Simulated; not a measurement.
# S6P2Tl2, r2SCAN: a self-consistent calculation at fixed positions

Program: an electronic-structure code (development build), plane waves with its own PAW datasets. The cell is strained, with displaced atoms. It was generated, and needn't be a real material.

## Input

Lengths are in Å, energies in eV and positions fractional. Keys for the starting density, mixing and convergence are left out.

```yaml
crystal:
  lattice:
    - [0.043665, 7.346053, 0.029211]
    - [3.990166, -3.628786, 4.662781]
    - [3.980248, 3.67904, -4.615657]
  atoms:
    - { symbol: S, position: [0.509568, 0.31047, 0.314684] }
    - { symbol: S, position: [0.507968, 0.697635, 0.69797] }
    - { symbol: P, position: [0.330277, 0.344118, 0.670674] }
    - { symbol: P, position: [0.658632, 0.665756, 0.342309] }
    - { symbol: Tl, position: [0.990634, 0.73097, 0.737856] }
    - { symbol: Tl, position: [0.993946, 0.272424, 0.269931] }
    - { symbol: S, position: [0.473343, 0.220679, 0.773567] }
    - { symbol: S, position: [0.976612, 0.225207, 0.772694] }
    - { symbol: S, position: [0.528552, 0.785622, 0.229057] }
    - { symbol: S, position: [0.019475, 0.777994, 0.217393] }
kpoints:
  mp_grid: { grid: [3, 3, 3], shift: [0.5, 0.5, 0.5] }
magnetization:
  spin_polarized: false
scf:
  occupations: { method: cold, width: 0.264 }
  lower_state_search: "off"
hamiltonian:
  pseudopotentials: { kind: paw }
  xc: r2scan
basis:
  ecutwfc: 500
```

## Result

- Free energy: -29873.7389 eV per cell, -2987.3739 eV per atom (its zero depends on the PAW datasets)
- Energy extrapolated to zero smearing: -29873.7389 eV per cell
- Valence electrons: 72
- k-points at the start of the run: 14
- Spin: not polarised

Electrons near each atom are the smooth valence density's integral over a sphere (radii in Å: S 1.32, P 1.39, Tl 1.40). The spheres may overlap, only waves up to 11 Å⁻¹ are summed, and the values aren't ionic charges.

| Atom | Electrons |
|---|---|
| S 1 | 5.43 |
| S 2 | 5.44 |
| P 3 | 5.12 |
| P 4 | 5.13 |
| Tl 5 | 11.10 |
| Tl 6 | 11.10 |
| S 7 | 5.24 |
| S 8 | 5.31 |
| S 9 | 5.28 |
| S 10 | 5.29 |

Long-wave Fourier components of the smooth valence density, as the integral over the cell of the density times exp(-iG·r), in electrons:

| h k l | d, Å | Re | Im |
|---|---|---|---|
| 0 1 0 | 6.088 | -6.53 | 0.18 |
| 0 0 1 | 6.019 | -6.39 | 0.36 |
| 1 0 0 | 5.788 | 8.08 | 1.58 |
| 1 -1 1 | 5.744 | 8.05 | 0.83 |
| 1 0 1 | 5.434 | 8.74 | -0.43 |
| 1 -1 0 | 5.369 | 7.64 | 0.14 |
| 0 1 -1 | 4.654 | 8.72 | 0.78 |
| 0 1 1 | 3.985 | -2.46 | 0.53 |
| 2 -1 1 | 3.673 | 13.4 | 0.38 |
| 1 1 0 | 3.559 | -2.47 | -0.24 |
| 1 -2 1 | 3.520 | -2.09 | -0.42 |
| 1 0 -1 | 3.513 | -1.25 | -0.33 |
| 1 -1 2 | 3.511 | -1.29 | -0.49 |
| 1 1 1 | 3.308 | -12.2 | -0.23 |

This state isn't known to be the ground state.
